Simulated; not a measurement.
# Ca11S12, r2SCAN: a self-consistent calculation at fixed positions

Program: an electronic-structure code (development build), plane waves with its own PAW datasets. The cell is a crystal's, with a point defect. It was generated, and needn't be a real material.

## Input

Lengths are in Å, energies in eV and positions fractional. Keys for the starting density, mixing and convergence are left out.

```yaml
crystal:
  lattice:
    - [0.0, 5.66162125, 5.66162125]
    - [5.66162125, 0.0, 5.66162125]
    - [8.49243188, 8.49243188, 0.0]
  atoms:
    - { symbol: Ca, position: [0.0, 0.0, 0.333333333] }
    - { symbol: Ca, position: [0.0, 0.0, 0.666666667] }
    - { symbol: Ca, position: [0.0, 0.5, 0.0] }
    - { symbol: Ca, position: [0.0, 0.5, 0.333333333] }
    - { symbol: Ca, position: [0.0, 0.5, 0.666666667] }
    - { symbol: Ca, position: [0.5, 0.0, 0.0] }
    - { symbol: Ca, position: [0.5, 0.0, 0.333333333] }
    - { symbol: Ca, position: [0.5, 0.0, 0.666666667] }
    - { symbol: Ca, position: [0.5, 0.5, 0.0] }
    - { symbol: Ca, position: [0.5, 0.5, 0.333333333] }
    - { symbol: Ca, position: [0.5, 0.5, 0.666666667] }
    - { symbol: S, position: [0.25, 0.25, 0.166666667] }
    - { symbol: S, position: [0.25, 0.25, 0.5] }
    - { symbol: S, position: [0.258508791, 0.258508791, 0.827660806], spin: 0.3333 }
    - { symbol: S, position: [0.258508791, 0.741491209, 0.172339194], spin: 0.3333 }
    - { symbol: S, position: [0.25, 0.75, 0.5] }
    - { symbol: S, position: [0.258508791, 0.741491209, 0.827660806], spin: 0.3333 }
    - { symbol: S, position: [0.741491209, 0.258508791, 0.172339194], spin: 0.3333 }
    - { symbol: S, position: [0.75, 0.25, 0.5] }
    - { symbol: S, position: [0.741491209, 0.258508791, 0.827660806], spin: 0.3333 }
    - { symbol: S, position: [0.741491209, 0.741491209, 0.172339194], spin: 0.3333 }
    - { symbol: S, position: [0.75, 0.75, 0.5] }
    - { symbol: S, position: [0.75, 0.75, 0.833333333] }
kpoints:
  mp_grid: { grid: [3, 3, 2], shift: [0.0, 0.0, 0.5] }
magnetization:
  spin_polarized: true
scf:
  occupations: { method: fermi_dirac, width: 0.0743 }
hamiltonian:
  pseudopotentials: { kind: paw }
  xc: r2scan
basis:
  ecutwfc: 500
```

## Result

- Free energy: -30959.0271 eV per cell, -1346.0447 eV per atom (its zero depends on the PAW datasets)
- Energy extrapolated to zero smearing: -30958.9264 eV per cell
- Valence electrons: 182
- k-points at the start of the run: 6
- Spin: collinear
- Total spin moment of the cell: about 1.2 μB

Electrons near each atom are the smooth valence density's integral over a sphere (radii in Å: Ca 1.40, S 1.32). The spheres may overlap, only waves up to 11 Å⁻¹ are summed, and the values aren't ionic charges. The spin moments are the program's own, from other spheres that don't overlap.

| Atom | Electrons | Spin moment, μB |
|---|---|---|
| Ca 1 | 8.45 | 0.00 |
| Ca 2 | 8.45 | 0.00 |
| Ca 3 | 8.44 | 0.00 |
| Ca 4 | 8.45 | 0.00 |
| Ca 5 | 8.45 | 0.00 |
| Ca 6 | 8.44 | 0.00 |
| Ca 7 | 8.45 | 0.00 |
| Ca 8 | 8.45 | 0.00 |
| Ca 9 | 8.44 | 0.00 |
| Ca 10 | 8.52 | 0.01 |
| Ca 11 | 8.52 | 0.01 |
| S 12 | 5.43 | 0.01 |
| S 13 | 5.43 | 0.02 |
| S 14 | 5.34 | 0.14 |
| S 15 | 5.34 | 0.14 |
| S 16 | 5.42 | 0.03 |
| S 17 | 5.34 | 0.14 |
| S 18 | 5.34 | 0.14 |
| S 19 | 5.42 | 0.03 |
| S 20 | 5.34 | 0.14 |
| S 21 | 5.34 | 0.14 |
| S 22 | 5.43 | 0.02 |
| S 23 | 5.43 | 0.01 |

Long-wave Fourier components of the smooth valence density, as its integral over the cell times exp(-iG·r), in electrons:

| h k l | d, Å | Re | Im |
|---|---|---|---|
| 0 0 1 | 9.806 | -10.2 | 0.00 |
| 1 1 1 | 6.934 | -9.85 | 0.00 |
| 0 1 1 | 6.537 | -8.97 | 0.00 |
| 1 0 1 | 6.537 | -8.97 | 0.00 |
| 0 1 0 | 6.537 | -10.1 | 0.00 |
| 1 0 0 | 6.537 | -10.1 | 0.00 |
| 1 1 2 | 5.662 | -9.54 | 0.00 |
| 1 1 0 | 5.662 | -7.87 | 0.00 |
| 0 0 2 | 4.903 | -9.26 | 0.00 |
| 1 0 2 | 4.757 | -6.89 | 0.00 |
| 0 1 2 | 4.757 | -6.89 | 0.00 |
| 0 1 -1 | 4.757 | -8.21 | 0.00 |
| 1 0 -1 | 4.757 | -8.21 | 0.00 |
| 1 1 3 | 4.003 | -6.57 | 0.00 |

This state isn't known to be the ground state.
